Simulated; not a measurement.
# LaSe, r2SCAN: a self-consistent calculation at fixed positions

Program: an electronic-structure code (development build), plane waves with its own PAW datasets. The cell is a known structure type with other elements put in, at an estimated volume. It was generated, and needn't be a real material.

## Input

Lengths are in Å, energies in eV and positions fractional. Keys for the starting density, mixing and convergence are left out.

```yaml
crystal:
  lattice:
    - [0.0, 3.086008, 3.086008]
    - [3.086008, 0.0, 3.086008]
    - [3.086008, 3.086008, 0.0]
  atoms:
    - { symbol: La, position: [0.0, 0.0, 0.0] }
    - { symbol: Se, position: [0.25, 0.25, 0.25] }
kpoints:
  mp_grid: { grid: [5, 5, 5], shift: [0.0, 0.0, 0.0] }
magnetization:
  spin_polarized: false
scf:
  occupations: { method: fermi_dirac }
  lower_state_search: "off"
hamiltonian:
  pseudopotentials: { kind: paw }
  xc: r2scan
basis:
  ecutwfc: 500
```

## Result

- Free energy: -11745.1719 eV per cell, -5872.5859 eV per atom (its zero depends on the PAW datasets)
- Energy extrapolated to zero smearing: -11745.1399 eV per cell
- Valence electrons: 27
- k-points at the start of the run: 10
- Spin: not polarised

Electrons near each atom are the smooth valence density's integral over a sphere (radii in Å: La 1.40, Se 1.40). The spheres may overlap, only waves up to 11 Å⁻¹ are summed, and the values aren't ionic charges.

| Atom | Electrons |
|---|---|
| La 1 | 8.41 |
| Se 2 | 15.54 |

Long-wave Fourier components of the smooth valence density, as the integral over the cell of the density times exp(-iG·r), in electrons:

| h k l | d, Å | Re | Im |
|---|---|---|---|
| 0 1 0 | 3.563 | 5.20 | -12.1 |
| 1 0 0 | 3.563 | 5.20 | -12.1 |
| 1 1 1 | 3.563 | 5.20 | 12.1 |
| 0 0 1 | 3.563 | 5.20 | -12.1 |
| 0 1 1 | 3.086 | -7.01 | 0.00 |
| 1 0 1 | 3.086 | -7.01 | 0.00 |
| 1 1 0 | 3.086 | -7.01 | 0.00 |
| 1 1 2 | 2.182 | 10.4 | 0.00 |
| 1 -1 0 | 2.182 | 10.4 | 0.00 |
| 0 1 -1 | 2.182 | 10.4 | 0.00 |
| 1 0 -1 | 2.182 | 10.4 | 0.00 |
| 1 2 1 | 2.182 | 10.4 | 0.00 |
| 2 1 1 | 2.182 | 10.4 | 0.00 |
| 1 2 2 | 1.861 | 0.99 | -7.16 |

This state isn't known to be the ground state.
